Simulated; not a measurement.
# Pb, revPBE0: a self-consistent calculation at fixed positions

Program: an electronic-structure code (development build), plane waves with its own PAW datasets. The system is an isolated atom, molecule or cluster in a periodic box.

## Input

Lengths are in Å, energies in eV and positions fractional. Keys for the starting density, mixing and convergence are left out.

```yaml
crystal:
  lattice:
    - [10.012691, 0.0, 0.0]
    - [0.0, 9.648496, 0.0]
    - [0.0, 0.0, 9.855727]
  atoms:
    - { symbol: Pb, position: [0.5, 0.5, 0.5], spin: 2.0 }
kpoints:
  mp_grid: { grid: [1, 1, 1], shift: [0, 0, 0] }
magnetization:
  spin_polarized: true
scf:
  occupations: { method: gaussian, width: 0.0224 }
hamiltonian:
  pseudopotentials: { kind: paw }
  xc: revpbe0
basis:
  ecutwfc: 420
```

## Result

- Free energy: -11912.6282 eV per cell, -11912.6282 eV per atom (its zero depends on the PAW datasets)
- Valence electrons: 14
- Spin: collinear
- Total spin moment of the cell: about 2.0 μB

Electrons near each atom are the smooth valence density's integral over a sphere (radii in Å: Pb 1.40). The spheres may overlap, only waves up to 11 Å⁻¹ are summed, and the values aren't ionic charges. The spin moments are the program's own, from other spheres that don't overlap.

| Atom | Electrons | Spin moment, μB |
|---|---|---|
| Pb 1 | 11.85 | 1.99 |

Long-wave Fourier components of the smooth valence density, as its integral over the cell times exp(-iG·r), in electrons:

| h k l | d, Å | Re | Im |
|---|---|---|---|
| 1 0 0 | 10.013 | -13.0 | 0.00 |
| 0 0 1 | 9.856 | -13.0 | 0.00 |
| 0 1 0 | 9.649 | -13.0 | 0.00 |
| 1 0 1 | 7.024 | 12.3 | 0.00 |
| 1 0 -1 | 7.024 | 12.0 | 0.00 |
| 1 1 0 | 6.948 | 12.0 | 0.00 |
| 1 -1 0 | 6.948 | 12.3 | 0.00 |
| 0 1 1 | 6.895 | 12.0 | 0.00 |
| 0 1 -1 | 6.895 | 12.3 | 0.00 |
| 1 1 1 | 5.679 | -11.2 | 0.00 |
| 1 1 -1 | 5.679 | -11.3 | 0.00 |
| 1 -1 1 | 5.679 | -11.7 | 0.00 |
| 1 -1 -1 | 5.679 | -11.3 | 0.00 |
| 2 0 0 | 5.006 | 10.7 | 0.00 |

This state isn't known to be the ground state.
